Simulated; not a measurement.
# W2Mg2, PBE: a self-consistent calculation at fixed positions

Program: an electronic-structure code (development build), plane waves with its own PAW datasets. The cell is strained, with displaced atoms. It was generated, and needn't be a real material.

## Input

Lengths are in Å, energies in eV and positions fractional. Keys for the starting density, mixing and convergence are left out.

```yaml
crystal:
  lattice:
    - [4.780133, 0.182198, 0.008612]
    - [0.220351, 5.881639, -0.054056]
    - [0.037999, -0.045884, 5.106949]
  atoms:
    - { symbol: W, position: [0.97737, 0.145265, 0.248278] }
    - { symbol: W, position: [0.01003, 0.797857, 0.726081] }
    - { symbol: Mg, position: [0.490016, 0.655774, 0.211402] }
    - { symbol: Mg, position: [0.493974, 0.319328, 0.727508] }
kpoints:
  mp_grid: { grid: [4, 3, 4], shift: [0.0, 0.5, 0.5] }
magnetization:
  spin_polarized: false
scf:
  occupations: { method: fermi_dirac }
  lower_state_search: "off"
hamiltonian:
  pseudopotentials: { kind: paw }
  xc: pbe
basis:
  ecutwfc: 420
```

## Result

- Free energy: -24605.9033 eV per cell, -6151.4758 eV per atom (its zero depends on the PAW datasets)
- Energy extrapolated to zero smearing: -24605.7929 eV per cell
- Valence electrons: 48
- k-points at the start of the run: 24
- Spin: not polarised

Electrons near each atom are the smooth valence density's integral over a sphere (radii in Å: W 1.40, Mg 1.40). The spheres may overlap, only waves up to 11 Å⁻¹ are summed, and the values aren't ionic charges.

| Atom | Electrons |
|---|---|
| W 1 | 11.72 |
| W 2 | 11.72 |
| Mg 3 | 8.61 |
| Mg 4 | 8.60 |

Long-wave Fourier components of the smooth valence density, as its integral over the cell times exp(-iG·r), in electrons:

| h k l | d, Å | Re | Im |
|---|---|---|---|
| 0 1 0 | 5.868 | 1.97 | 1.25 |
| 0 0 1 | 5.106 | -0.69 | 0.04 |
| 1 0 0 | 4.770 | 4.29 | -0.02 |
| 0 1 -1 | 3.888 | 1.67 | 3.14 |
| 1 1 0 | 3.846 | 17.7 | 3.20 |
| 0 1 1 | 3.817 | -3.39 | -0.74 |
| 1 -1 0 | 3.571 | 13.5 | -1.08 |
| 1 0 1 | 3.504 | -0.37 | -0.17 |
| 1 0 -1 | 3.468 | -3.45 | 0.19 |
| 1 1 -1 | 3.078 | 24.1 | 0.79 |
| 1 1 1 | 3.067 | -23.4 | -7.48 |
| 1 -1 1 | 2.953 | 24.9 | 1.31 |
| 0 2 0 | 2.934 | -14.4 | -3.86 |
| 1 -1 -1 | 2.901 | -24.2 | 5.41 |

This state isn't known to be the ground state.
